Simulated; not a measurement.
# Ru3S2Sn2, a composed functional: a self-consistent calculation at fixed positions

Program: an electronic-structure code (development build), plane waves with its own PAW datasets. The cell is a known structure type with other elements put in, then strained and with its atoms displaced. It was generated, and needn't be a real material.

## Input

Lengths are in Å, energies in eV and positions fractional. Keys for the starting density, mixing and convergence are left out.

```yaml
crystal:
  lattice:
    - [2.80246, 4.668327, 0.037208]
    - [-2.729596, 4.626259, 0.030219]
    - [-0.01858, -3.066396, 4.428592]
  atoms:
    - { symbol: Ru, position: [0.017761, 0.02272, 0.509228] }
    - { symbol: Ru, position: [0.475527, 0.054984, 0.484478] }
    - { symbol: Ru, position: [0.984578, 0.519774, 0.494302] }
    - { symbol: S, position: [0.314824, 0.312236, 0.890549] }
    - { symbol: S, position: [0.692393, 0.707981, 0.174309] }
    - { symbol: Sn, position: [0.416631, 0.63309, 0.533133] }
    - { symbol: Sn, position: [0.035873, 0.011968, 0.055689] }
kpoints:
  mp_grid: { grid: [4, 4, 4], shift: [0.0, 0.0, 0.0] }
magnetization:
  spin_polarized: false
scf:
  occupations: { method: fermi_dirac }
  lower_state_search: "off"
hamiltonian:
  pseudopotentials: { kind: paw }
  xc:
    exchange: { pbe: { weight: 1.0, kappa: 0.979, mu: 0.1312 } }
    correlation: pbe
basis:
  ecutwfc: 420
```

## Result

- Free energy: -31109.3435 eV per cell, -4444.1919 eV per atom (its zero depends on the PAW datasets)
- Energy extrapolated to zero smearing: -31109.2582 eV per cell
- Valence electrons: 88
- k-points at the start of the run: 36
- Spin: not polarised

Electrons near each atom are the smooth valence density's integral over a sphere (radii in Å: Ru 1.40, S 1.32, Sn 1.40). The spheres may overlap, only waves up to 11 Å⁻¹ are summed, and the values aren't ionic charges.

| Atom | Electrons |
|---|---|
| Ru 1 | 15.87 |
| Ru 2 | 15.88 |
| Ru 3 | 15.88 |
| S 4 | 5.59 |
| S 5 | 6.13 |
| Sn 6 | 12.77 |
| Sn 7 | 12.56 |

Long-wave Fourier components of the smooth valence density, as its integral over the cell times exp(-iG·r), in electrons:

| h k l | d, Å | Re | Im |
|---|---|---|---|
| 1 0 0 | 4.519 | 10.8 | -9.82 |
| 0 1 0 | 4.459 | 12.7 | 2.72 |
| 0 0 1 | 4.451 | -33.0 | -3.48 |
| 1 1 -1 | 4.369 | 12.4 | -0.26 |
| 1 0 -1 | 3.872 | -1.42 | 7.17 |
| 0 1 -1 | 3.845 | 0.03 | 0.08 |
| 1 1 0 | 3.840 | 1.44 | -5.86 |
| 1 -1 0 | 2.766 | 5.66 | 0.24 |
| 1 0 1 | 2.750 | 6.46 | 0.39 |
| 0 1 1 | 2.732 | 4.22 | -7.17 |
| 2 1 -1 | 2.721 | 9.56 | 6.28 |
| 1 1 -2 | 2.693 | 9.11 | 7.68 |
| 1 2 -1 | 2.685 | 5.80 | -6.43 |
| 1 -1 1 | 2.352 | 10.9 | -2.87 |

This state isn't known to be the ground state.
